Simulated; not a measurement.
# Te4Sn4, PBE with spin-orbit coupling: a self-consistent calculation at fixed positions

Program: an electronic-structure code (development build), plane waves with its own PAW datasets. The cell is a known structure type with other elements put in, at an estimated volume. It was generated, and needn't be a real material.

## Input

Lengths are in Å, energies in eV and positions fractional. Keys for the starting density, mixing and convergence are left out.

```yaml
crystal:
  lattice:
    - [12.25055, 0.0, 0.0]
    - [0.0, 4.436457, 0.0]
    - [0.0, 0.0, 4.722338]
  atoms:
    - { symbol: Te, position: [0.118, 0.25, 0.103] }
    - { symbol: Te, position: [0.382, 0.75, 0.603] }
    - { symbol: Te, position: [0.618, 0.25, 0.397] }
    - { symbol: Te, position: [0.882, 0.75, 0.897] }
    - { symbol: Sn, position: [0.855, 0.25, 0.479] }
    - { symbol: Sn, position: [0.645, 0.75, 0.979] }
    - { symbol: Sn, position: [0.355, 0.25, 0.021] }
    - { symbol: Sn, position: [0.145, 0.75, 0.521] }
kpoints:
  mp_grid: { grid: [2, 4, 4], shift: [0.5, 0.0, 0.5] }
magnetization:
  noncollinear: true
  spin_orbit: true
scf:
  occupations: { method: methfessel_paxton, width: 0.0717 }
hamiltonian:
  pseudopotentials: { kind: paw_fr }
  xc: pbe
basis:
  ecutwfc: 420
```

## Result

- Free energy: -52037.7755 eV per cell, -6504.7219 eV per atom (its zero depends on the PAW datasets)
- Energy extrapolated to zero smearing: -52037.7755 eV per cell
- Valence electrons: 120
- k-points at the start of the run: 6
- Spin: spinor wavefunctions, with every site's spin moment under 0.01 μB

Electrons near each atom are the smooth valence density's integral over a sphere (radii in Å: Te 1.40, Sn 1.40). The spheres may overlap, only waves up to 11 Å⁻¹ are summed, and the values aren't ionic charges.

| Atom | Electrons |
|---|---|
| Te 1 | 14.09 |
| Te 2 | 14.09 |
| Te 3 | 14.09 |
| Te 4 | 14.09 |
| Sn 5 | 12.10 |
| Sn 6 | 12.10 |
| Sn 7 | 12.10 |
| Sn 8 | 12.10 |

Long-wave Fourier components of the smooth valence density, as its integral over the cell times exp(-iG·r), in electrons:

| h k l | d, Å | Re | Im |
|---|---|---|---|
| 2 0 0 | 6.125 | -6.98 | 0.00 |
| 1 0 1 | 4.406 | 3.21 | 0.00 |
| 1 0 -1 | 4.406 | 3.21 | 0.00 |
| 2 0 1 | 3.740 | -21.7 | 0.00 |
| 2 0 -1 | 3.740 | 21.7 | 0.00 |
| 2 1 0 | 3.593 | -7.00 | 0.00 |
| 2 -1 0 | 3.593 | 7.00 | 0.00 |
| 0 1 1 | 3.233 | -28.8 | 0.00 |
| 0 1 -1 | 3.233 | 28.8 | 0.00 |
| 1 1 1 | 3.126 | -47.2 | 0.00 |
| 1 1 -1 | 3.126 | -47.2 | 0.00 |
| 1 -1 1 | 3.126 | 47.2 | 0.00 |
| 1 -1 -1 | 3.126 | 47.2 | 0.00 |
| 3 0 1 | 3.089 | 11.5 | 0.00 |

This state isn't known to be the ground state.
